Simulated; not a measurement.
# Ba2CaMoO6, r2SCAN with spin-orbit coupling: a self-consistent calculation at fixed positions

Program: an electronic-structure code (development build), plane waves with its own PAW datasets. The cell matches entry 1563078 of the Crystallography Open Database, at 1.000 times its volume per atom.

## Input

Lengths are in Å, energies in eV and positions fractional. Keys for the starting density, mixing and convergence are left out.

```yaml
crystal:
  lattice:
    - [0.0, 4.189436, 4.189436]
    - [4.189436, 0.0, 4.189436]
    - [4.189436, 4.189436, 0.0]
  atoms:
    - { symbol: Ba, position: [0.25, 0.25, 0.25] }
    - { symbol: Ba, position: [0.75, 0.75, 0.75] }
    - { symbol: Ca, position: [0.0, 0.0, 0.0] }
    - { symbol: Mo, position: [0.5, 0.5, 0.5] }
    - { symbol: O, position: [0.72814, 0.27186, 0.27186] }
    - { symbol: O, position: [0.27186, 0.72814, 0.27186] }
    - { symbol: O, position: [0.27186, 0.72814, 0.72814] }
    - { symbol: O, position: [0.72814, 0.27186, 0.72814] }
    - { symbol: O, position: [0.27186, 0.27186, 0.72814] }
    - { symbol: O, position: [0.72814, 0.72814, 0.27186] }
kpoints:
  mp_grid: { grid: [4, 4, 4], shift: [0.0, 0.0, 0.0] }
magnetization:
  noncollinear: true
  spin_orbit: true
scf:
  occupations: { method: fermi_dirac }
hamiltonian:
  pseudopotentials: { kind: paw_fr }
  xc: r2scan
basis:
  ecutwfc: 500
```

## Result

- Free energy: -22110.2299 eV per cell, -2211.0230 eV per atom (its zero depends on the PAW datasets)
- Energy extrapolated to zero smearing: -22110.2299 eV per cell
- Valence electrons: 80
- k-points at the start of the run: 8
- Spin: spinor wavefunctions, with every site's spin moment under 0.01 μB

Electrons near each atom are the smooth valence density's integral over a sphere (radii in Å: Ba 1.40, Ca 1.40, Mo 1.40, O 0.95). The spheres may overlap, only waves up to 11 Å⁻¹ are summed, and the values aren't ionic charges.

| Atom | Electrons |
|---|---|
| Ba 1 | 7.34 |
| Ba 2 | 7.34 |
| Ca 3 | 8.79 |
| Mo 4 | 13.80 |
| O 5 | 5.75 |
| O 6 | 5.75 |
| O 7 | 5.75 |
| O 8 | 5.75 |
| O 9 | 5.75 |
| O 10 | 5.75 |

Long-wave Fourier components of the smooth valence density, as its integral over the cell times exp(-iG·r), in electrons:

| h k l | d, Å | Re | Im |
|---|---|---|---|
| 0 0 1 | 4.838 | -7.38 | 0.00 |
| 0 1 0 | 4.838 | -7.38 | 0.00 |
| 1 0 0 | 4.838 | -7.38 | 0.00 |
| 1 1 1 | 4.838 | -7.38 | 0.00 |
| 0 1 1 | 4.189 | 16.9 | 0.00 |
| 1 0 1 | 4.189 | 16.9 | 0.00 |
| 1 1 0 | 4.189 | 16.9 | 0.00 |
| 0 1 -1 | 2.962 | 11.2 | 0.00 |
| 1 0 -1 | 2.962 | 11.2 | 0.00 |
| 1 1 2 | 2.962 | 11.2 | 0.00 |
| 1 2 1 | 2.962 | 11.2 | 0.00 |
| 1 -1 0 | 2.962 | 11.2 | 0.00 |
| 2 1 1 | 2.962 | 11.2 | 0.00 |
| 0 1 2 | 2.526 | -0.25 | 0.00 |

This state isn't known to be the ground state.
